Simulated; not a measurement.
# AlCu2, a composed functional: a self-consistent calculation at fixed positions

Program: an electronic-structure code (development build), plane waves with its own PAW datasets. The system is an isolated atom, molecule or cluster in a periodic box.

## Input

Lengths are in Å, energies in eV and positions fractional. Keys for the starting density, mixing and convergence are left out.

```yaml
crystal:
  lattice:
    - [14.328835, 0.0, 0.0]
    - [0.0, 14.39136, 0.0]
    - [0.0, 0.0, 12.520194]
  atoms:
    - { symbol: Al, position: [0.41779099, 0.584024148, 0.478144198] }
    - { symbol: Cu, position: [0.442714522, 0.415975852, 0.521855802] }
    - { symbol: Cu, position: [0.58220901, 0.512451627, 0.508766953] }
kpoints:
  mp_grid: { grid: [1, 1, 1], shift: [0, 0, 0] }
magnetization:
  spin_polarized: false
scf:
  occupations: { method: fermi_dirac }
hamiltonian:
  pseudopotentials: { kind: paw }
  xc:
    exchange: pbe
    correlation: pbe
    exx: { coeff: 0.234, omega: 0.222 }
basis:
  ecutwfc: 420
```

## Result

- Free energy: -13780.3270 eV per cell, -4593.4423 eV per atom (its zero depends on the PAW datasets)
- Valence electrons: 41
- k-points at the start of the run: 1
- Spin: not polarised

Electrons near each atom are the smooth valence density's integral over a sphere (radii in Å: Al 1.40, Cu 1.40). The spheres may overlap, only waves up to 11 Å⁻¹ are summed, and the values aren't ionic charges.

| Atom | Electrons |
|---|---|
| Al 1 | 1.69 |
| Cu 2 | 18.19 |
| Cu 3 | 18.16 |

Long-wave Fourier components of the smooth valence density, as its integral over the cell times exp(-iG·r), in electrons:

| h k l | d, Å | Re | Im |
|---|---|---|---|
| 0 1 0 | 14.391 | -37.3 | -6.57 |
| 1 0 0 | 14.329 | -36.2 | 1.28 |
| 0 0 1 | 12.520 | -39.8 | 3.20 |
| 1 1 0 | 10.154 | 29.6 | 3.96 |
| 1 -1 0 | 10.154 | 36.2 | -8.70 |
| 0 1 1 | 9.446 | 37.6 | 3.57 |
| 0 1 -1 | 9.446 | 34.8 | 9.37 |
| 1 0 1 | 9.428 | 35.4 | -4.35 |
| 1 0 -1 | 9.428 | 35.0 | 1.53 |
| 1 1 1 | 7.886 | -30.1 | -1.69 |
| 1 1 -1 | 7.886 | -27.4 | -5.87 |
| 1 -1 1 | 7.886 | -34.2 | 11.9 |
| 1 -1 -1 | 7.886 | -36.4 | 5.46 |
| 0 2 0 | 7.196 | 27.7 | 11.0 |

This state isn't known to be the ground state.
